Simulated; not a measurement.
# Sm2Ni10, a composed functional: a self-consistent calculation at fixed positions

Program: an electronic-structure code (development build), plane waves with its own PAW datasets. The cell is a known structure type with other elements put in, then strained and with its atoms displaced. It was generated, and needn't be a real material.

## Input

Lengths are in Å, energies in eV and positions fractional. Keys for the starting density, mixing and convergence are left out.

```yaml
crystal:
  lattice:
    - [4.020809, -0.073618, 0.017056]
    - [2.150474, -7.552477, 0.070367]
    - [-0.027533, 0.052465, -6.100274]
  atoms:
    - { symbol: Sm, position: [0.403176, 0.217696, 0.734528] }
    - { symbol: Sm, position: [0.554603, 0.793952, 0.277071] }
    - { symbol: Ni, position: [0.749213, 0.532529, 0.732651] }
    - { symbol: Ni, position: [0.24878, 0.458401, 0.234177] }
    - { symbol: Ni, position: [0.150142, 0.629499, 0.951651] }
    - { symbol: Ni, position: [0.75379, 0.402266, 0.450562] }
    - { symbol: Ni, position: [0.834285, 0.367674, 0.053315] }
    - { symbol: Ni, position: [0.172734, 0.599355, 0.528134] }
    - { symbol: Ni, position: [0.581331, 0.846324, 0.723917] }
    - { symbol: Ni, position: [0.45167, 0.167815, 0.241754] }
    - { symbol: Ni, position: [0.07071, 0.992387, 0.012501] }
    - { symbol: Ni, position: [0.060527, 0.009749, 0.556392] }
kpoints:
  mp_grid: { grid: [5, 3, 3], shift: [0.0, 0.5, 0.5] }
magnetization:
  spin_polarized: false
scf:
  occupations: { method: fermi_dirac, width: 0.0197 }
  lower_state_search: "off"
hamiltonian:
  pseudopotentials: { kind: paw }
  xc: { exchange: pbe, correlation: lda }
basis:
  ecutwfc: 420
```

## Result

- Free energy: -75322.8318 eV per cell, -6276.9026 eV per atom (its zero depends on the PAW datasets)
- Energy extrapolated to zero smearing: -75322.7949 eV per cell
- Valence electrons: 212
- k-points at the start of the run: 23
- Spin: not polarised

Electrons near each atom are the smooth valence density's integral over a sphere (radii in Å: Sm 1.40, Ni 1.38). The spheres may overlap, only waves up to 11 Å⁻¹ are summed, and the values aren't ionic charges.

| Atom | Electrons |
|---|---|
| Sm 1 | 13.81 |
| Sm 2 | 13.78 |
| Ni 3 | 18.21 |
| Ni 4 | 18.32 |
| Ni 5 | 17.64 |
| Ni 6 | 18.11 |
| Ni 7 | 17.66 |
| Ni 8 | 17.99 |
| Ni 9 | 17.56 |
| Ni 10 | 17.51 |
| Ni 11 | 17.37 |
| Ni 12 | 17.50 |

Long-wave Fourier components of the smooth valence density, as its integral over the cell times exp(-iG·r), in electrons:

| h k l | d, Å | Re | Im |
|---|---|---|---|
| 0 1 0 | 7.511 | -25.3 | -2.31 |
| 0 0 1 | 6.099 | -5.24 | 1.75 |
| 0 1 -1 | 4.774 | 26.1 | -9.60 |
| 0 1 1 | 4.697 | -18.5 | 3.06 |
| 1 1 0 | 3.918 | -0.29 | -7.48 |
| 1 0 0 | 3.847 | 5.20 | -9.24 |
| 0 2 0 | 3.756 | 32.5 | 3.49 |
| 1 1 -1 | 3.315 | -15.1 | 5.16 |
| 1 1 1 | 3.278 | 17.4 | 1.26 |
| 1 0 -1 | 3.259 | 27.4 | -12.9 |
| 1 0 1 | 3.248 | -3.58 | 0.92 |
| 0 2 -1 | 3.222 | -19.3 | -4.24 |
| 1 2 0 | 3.192 | 2.50 | -17.2 |
| 0 2 1 | 3.175 | 4.00 | 6.97 |

This state isn't known to be the ground state.
